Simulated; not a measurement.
# InAl2Se4, HSE06: a self-consistent calculation at fixed positions

Program: an electronic-structure code (development build), plane waves with its own PAW datasets. The cell is a known structure type with other elements put in, then strained and with its atoms displaced. It was generated, and needn't be a real material.

## Input

Lengths are in Å, energies in eV and positions fractional. Keys for the starting density, mixing and convergence are left out.

```yaml
crystal:
  lattice:
    - [0.083119, 5.549231, 0.23236]
    - [5.994216, 0.083119, -0.048681]
    - [3.086879, 2.586052, -5.363042]
  atoms:
    - { symbol: In, position: [0.992999, 0.00635, 0.002915] }
    - { symbol: Al, position: [0.750331, 0.251855, 0.502233] }
    - { symbol: Se, position: [0.36604, 0.395653, 0.750877] }
    - { symbol: Se, position: [0.615021, 0.101671, 0.27429] }
    - { symbol: Se, position: [0.893126, 0.86043, 0.735244] }
    - { symbol: Se, position: [0.118151, 0.612095, 0.263283] }
    - { symbol: Al, position: [0.474528, 0.493949, 0.016499] }
kpoints:
  mp_grid: { grid: [2, 2, 2], shift: [0, 0, 0] }
magnetization:
  spin_polarized: false
scf:
  occupations: { method: fermi_dirac, width: 0.0176 }
hamiltonian:
  pseudopotentials: { kind: paw }
  xc: hse06
basis:
  ecutwfc: 420
```

## Result

The hybrid ran on the mesh above. Its free energy and density were then corrected to a 4×4×4 mesh, by adding the change that a PBE run showed between the two meshes.

- Free energy: -28563.5420 eV per cell, -4080.5060 eV per atom (its zero depends on the PAW datasets)
- Valence electrons: 83
- k-points at the start of the run: 8
- Spin: not polarised

Electrons near each atom are the smooth valence density's integral over a sphere (radii in Å: In 1.40, Al 1.40, Se 1.40). The spheres may overlap, only waves up to 11 Å⁻¹ are summed, and the values aren't ionic charges.

| Atom | Electrons |
|---|---|
| In 1 | 11.66 |
| Al 2 | 2.07 |
| Se 3 | 15.12 |
| Se 4 | 15.18 |
| Se 5 | 15.10 |
| Se 6 | 15.21 |
| Al 7 | 2.10 |

Long-wave Fourier components of the smooth valence density, as its integral over the cell times exp(-iG·r), in electrons:

| h k l | d, Å | Re | Im |
|---|---|---|---|
| 0 0 1 | 5.440 | 6.06 | -0.14 |
| 0 1 1 | 5.290 | 5.76 | -2.09 |
| 0 1 0 | 5.207 | 7.25 | 0.85 |
| 1 0 0 | 5.109 | 10.2 | -0.17 |
| 1 0 1 | 4.772 | 9.74 | -1.00 |
| 1 1 1 | 4.127 | 9.34 | 1.38 |
| 1 -1 0 | 4.005 | 8.69 | 2.22 |
| 1 1 0 | 3.370 | 6.88 | 46.6 |
| 1 -1 -1 | 3.345 | 9.68 | -45.0 |
| 1 1 2 | 3.212 | 8.40 | -45.5 |
| 1 0 -1 | 3.158 | 5.88 | -2.60 |
| 0 1 2 | 3.129 | 11.4 | -3.46 |
| 1 -1 1 | 3.118 | 12.0 | 44.6 |
| 0 1 -1 | 3.077 | 6.97 | 1.75 |

This state isn't known to be the ground state.
